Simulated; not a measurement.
# Ba2W2O6, r2SCAN: a self-consistent calculation at fixed positions

Program: an electronic-structure code (development build), plane waves with its own PAW datasets. The cell is a known structure type with other elements put in, then strained and with its atoms displaced. It was generated, and needn't be a real material.

## Input

Lengths are in Å, energies in eV and positions fractional. Keys for the starting density, mixing and convergence are left out.

```yaml
crystal:
  lattice:
    - [-0.053459, 5.701006, -0.042514]
    - [5.573572, -0.053459, -0.042802]
    - [2.793274, 2.856767, -4.411237]
  atoms:
    - { symbol: Ba, position: [0.795683, 0.241657, 0.50573] }
    - { symbol: Ba, position: [0.292729, 0.76858, 0.477218] }
    - { symbol: W, position: [0.96295, 0.988774, 0.007359] }
    - { symbol: W, position: [0.479979, 0.52365, 0.984263] }
    - { symbol: O, position: [0.16243, 0.192471, 0.099513] }
    - { symbol: O, position: [0.282626, 0.794268, 0.953147] }
    - { symbol: O, position: [0.731009, 0.746905, 0.002669] }
    - { symbol: O, position: [0.716963, 0.204082, 0.06539] }
    - { symbol: O, position: [0.257303, 0.316351, 0.450116] }
    - { symbol: O, position: [0.762424, 0.706765, 0.52495] }
kpoints:
  mp_grid: { grid: [4, 4, 4], shift: [0.5, 0.0, 0.0] }
magnetization:
  spin_polarized: false
scf:
  occupations: { method: fermi_dirac }
  lower_state_search: "off"
hamiltonian:
  pseudopotentials: { kind: paw }
  xc: r2scan
basis:
  ecutwfc: 500
```

## Result

- Free energy: -36141.8998 eV per cell, -3614.1900 eV per atom (its zero depends on the PAW datasets)
- Energy extrapolated to zero smearing: -36141.8304 eV per cell
- Valence electrons: 84
- k-points at the start of the run: 32
- Spin: not polarised

Electrons near each atom are the smooth valence density's integral over a sphere (radii in Å: Ba 1.40, W 1.40, O 0.95). The spheres may overlap, only waves up to 11 Å⁻¹ are summed, and the values aren't ionic charges.

| Atom | Electrons |
|---|---|
| Ba 1 | 7.50 |
| Ba 2 | 7.46 |
| W 3 | 12.96 |
| W 4 | 12.89 |
| O 5 | 5.77 |
| O 6 | 5.80 |
| O 7 | 5.86 |
| O 8 | 5.80 |
| O 9 | 5.72 |
| O 10 | 5.71 |

Long-wave Fourier components of the smooth valence density, as its integral over the cell times exp(-iG·r), in electrons:

| h k l | d, Å | Re | Im |
|---|---|---|---|
| 1 0 1 | 4.807 | -3.22 | -0.29 |
| 1 0 0 | 4.741 | 0.09 | 1.79 |
| 0 1 1 | 4.731 | -0.90 | 0.97 |
| 0 1 0 | 4.665 | 2.33 | 2.75 |
| 0 0 1 | 4.368 | 17.4 | -4.72 |
| 1 -1 0 | 4.023 | 17.7 | 8.29 |
| 1 1 1 | 3.947 | 18.5 | 2.50 |
| 1 1 2 | 2.960 | 11.7 | 1.27 |
| 1 -1 -1 | 2.960 | 10.4 | 4.72 |
| 1 -1 1 | 2.958 | 13.2 | 0.53 |
| 1 1 0 | 2.898 | 12.1 | -2.95 |
| 2 0 1 | 2.850 | 9.62 | -0.68 |
| 0 2 1 | 2.786 | 9.84 | -1.41 |
| 1 0 2 | 2.609 | 5.95 | -0.42 |

This state isn't known to be the ground state.
